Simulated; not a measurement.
# Cs2N2O6, Hartree-Fock: a self-consistent calculation at fixed positions

Program: an electronic-structure code (development build), plane waves with its own PAW datasets. The cell is strained, with displaced atoms. It was generated, and needn't be a real material.

## Input

Lengths are in Å, energies in eV and positions fractional. Keys for the starting density, mixing and convergence are left out.

```yaml
crystal:
  lattice:
    - [5.704293, -0.009958, 0.062364]
    - [-0.008774, 5.140474, 0.10664]
    - [0.053186, 0.103218, 4.85876]
  atoms:
    - { symbol: Cs, position: [0.985107, 0.493982, 0.588793] }
    - { symbol: Cs, position: [0.509061, 0.000949, 0.412951] }
    - { symbol: "N", position: [0.015187, 0.00014, 0.006112] }
    - { symbol: "N", position: [0.510275, 0.518976, 0.996885] }
    - { symbol: O, position: [0.181264, 0.999592, 0.883709] }
    - { symbol: O, position: [0.821816, 0.976027, 0.893956] }
    - { symbol: O, position: [0.671892, 0.481281, 0.128551] }
    - { symbol: O, position: [0.324346, 0.501692, 0.106085] }
    - { symbol: O, position: [0.002533, 0.98545, 0.282357] }
    - { symbol: O, position: [0.502677, 0.497158, 0.766525] }
kpoints:
  mp_grid: { grid: [2, 2, 2], shift: [0, 0, 0] }
magnetization:
  spin_polarized: false
scf:
  occupations: { method: cold, width: 0.0279 }
hamiltonian:
  pseudopotentials: { kind: paw }
  xc: hf
basis:
  ecutwfc: 420
```

## Result

The hybrid ran on the mesh above. Its free energy and density were then corrected to a 3×4×4 mesh, by adding the change that a PBE run showed between the two meshes.

- Free energy: -15312.5067 eV per cell, -1531.2507 eV per atom (its zero depends on the PAW datasets)
- Valence electrons: 64
- k-points at the start of the run: 8
- Spin: not polarised

Electrons near each atom are the smooth valence density's integral over a sphere (radii in Å: Cs 1.40, N 1.02, O 0.95). The spheres may overlap, only waves up to 11 Å⁻¹ are summed, and the values aren't ionic charges.

| Atom | Electrons |
|---|---|
| Cs 1 | 6.73 |
| Cs 2 | 6.73 |
| N 3 | 7.05 |
| N 4 | 7.99 |
| O 5 | 6.41 |
| O 6 | 6.12 |
| O 7 | 6.38 |
| O 8 | 6.32 |
| O 9 | 5.95 |
| O 10 | 6.43 |

Long-wave Fourier components of the smooth valence density, as the integral over the cell of the density times exp(-iG·r), in electrons:

| h k l | d, Å | Re | Im |
|---|---|---|---|
| 1 0 0 | 5.703 | -0.37 | 0.78 |
| 0 1 0 | 5.137 | -0.08 | 0.86 |
| 0 0 1 | 4.855 | 13.7 | -0.36 |
| 1 -1 0 | 3.825 | 17.1 | -1.39 |
| 1 1 0 | 3.809 | 16.9 | -0.14 |
| 1 0 1 | 3.737 | -1.30 | -0.64 |
| 1 0 -1 | 3.657 | -1.95 | -1.02 |
| 0 1 1 | 3.605 | -1.58 | -0.71 |
| 0 1 -1 | 3.457 | -1.08 | 1.80 |
| 1 1 1 | 3.066 | 16.8 | -0.72 |
| 1 -1 -1 | 3.029 | 16.7 | -0.24 |
| 1 -1 1 | 2.981 | 15.8 | 0.55 |
| 1 1 -1 | 2.932 | 15.0 | 1.38 |
| 2 0 0 | 2.852 | 8.39 | -0.86 |

This state isn't known to be the ground state.
